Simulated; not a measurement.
# O8Sb4Rb4, a composed functional: a self-consistent calculation at fixed positions

Program: an electronic-structure code (development build), plane waves with its own PAW datasets. The cell is a known structure type with other elements put in, at an estimated volume. It was generated, and needn't be a real material.

## Input

Lengths are in Å, energies in eV and positions fractional. Keys for the starting density, mixing and convergence are left out.

```yaml
crystal:
  lattice:
    - [7.618925, 0.0, 0.0]
    - [0.0, 8.093998, 0.0]
    - [0.0, 0.0, 5.649719]
  atoms:
    - { symbol: O, position: [0.267, 0.0455, 0.25] }
    - { symbol: O, position: [0.733, 0.9545, 0.75] }
    - { symbol: O, position: [0.267, 0.4545, 0.75] }
    - { symbol: O, position: [0.733, 0.5455, 0.25] }
    - { symbol: Sb, position: [0.1463, 0.8635, 0.25] }
    - { symbol: Sb, position: [0.8537, 0.1365, 0.75] }
    - { symbol: Sb, position: [0.1463, 0.6365, 0.75] }
    - { symbol: Sb, position: [0.8537, 0.3635, 0.25] }
    - { symbol: Rb, position: [0.3615, 0.3967, 0.25] }
    - { symbol: Rb, position: [0.6385, 0.6033, 0.75] }
    - { symbol: Rb, position: [0.3615, 0.1033, 0.75] }
    - { symbol: Rb, position: [0.6385, 0.8967, 0.25] }
    - { symbol: O, position: [0.266, 0.75, 0.0] }
    - { symbol: O, position: [0.734, 0.25, 0.5] }
    - { symbol: O, position: [0.734, 0.25, 0.0] }
    - { symbol: O, position: [0.266, 0.75, 0.5] }
kpoints:
  mp_grid: { grid: [3, 3, 3], shift: [0.0, 0.0, 0.0] }
magnetization:
  spin_polarized: false
scf:
  occupations: { method: fermi_dirac }
  lower_state_search: "off"
hamiltonian:
  pseudopotentials: { kind: paw }
  xc: { exchange: r2scan, correlation: pbesol }
basis:
  ecutwfc: 500
```

## Result

- Free energy: -43735.2472 eV per cell, -2733.4529 eV per atom (its zero depends on the PAW datasets)
- Energy extrapolated to zero smearing: -43735.2472 eV per cell
- Valence electrons: 144
- k-points at the start of the run: 8
- Spin: not polarised

Electrons near each atom are the smooth valence density's integral over a sphere (radii in Å: O 0.95, Sb 1.40, Rb 1.40). The spheres may overlap, only waves up to 11 Å⁻¹ are summed, and the values aren't ionic charges.

| Atom | Electrons |
|---|---|
| O 1 | 5.86 |
| O 2 | 5.86 |
| O 3 | 5.86 |
| O 4 | 5.86 |
| Sb 5 | 14.15 |
| Sb 6 | 14.15 |
| Sb 7 | 14.15 |
| Sb 8 | 14.15 |
| Rb 9 | 7.48 |
| Rb 10 | 7.48 |
| Rb 11 | 7.48 |
| Rb 12 | 7.48 |
| O 13 | 5.87 |
| O 14 | 5.87 |
| O 15 | 5.87 |
| O 16 | 5.87 |

Long-wave Fourier components of the smooth valence density, as the integral over the cell of the density times exp(-iG·r), in electrons:

| h k l | d, Å | Re | Im |
|---|---|---|---|
| 1 0 0 | 7.619 | 7.97 | 0.00 |
| 1 1 0 | 5.548 | 32.6 | 0.00 |
| 1 -1 0 | 5.548 | -32.6 | 0.00 |
| 0 2 0 | 4.047 | -3.28 | 0.00 |
| 1 1 1 | 3.958 | -28.6 | 0.00 |
| 1 1 -1 | 3.958 | 28.6 | 0.00 |
| 1 -1 1 | 3.958 | -28.6 | 0.00 |
| 1 -1 -1 | 3.958 | 28.6 | 0.00 |
| 2 0 0 | 3.809 | -54.3 | 0.00 |
| 1 2 0 | 3.574 | -7.19 | 0.00 |
| 1 -2 0 | 3.574 | -7.19 | 0.00 |
| 2 1 0 | 3.447 | 37.0 | 0.00 |
| 2 -1 0 | 3.447 | -37.0 | 0.00 |
| 0 2 1 | 3.290 | 44.8 | 0.00 |

This state isn't known to be the ground state.
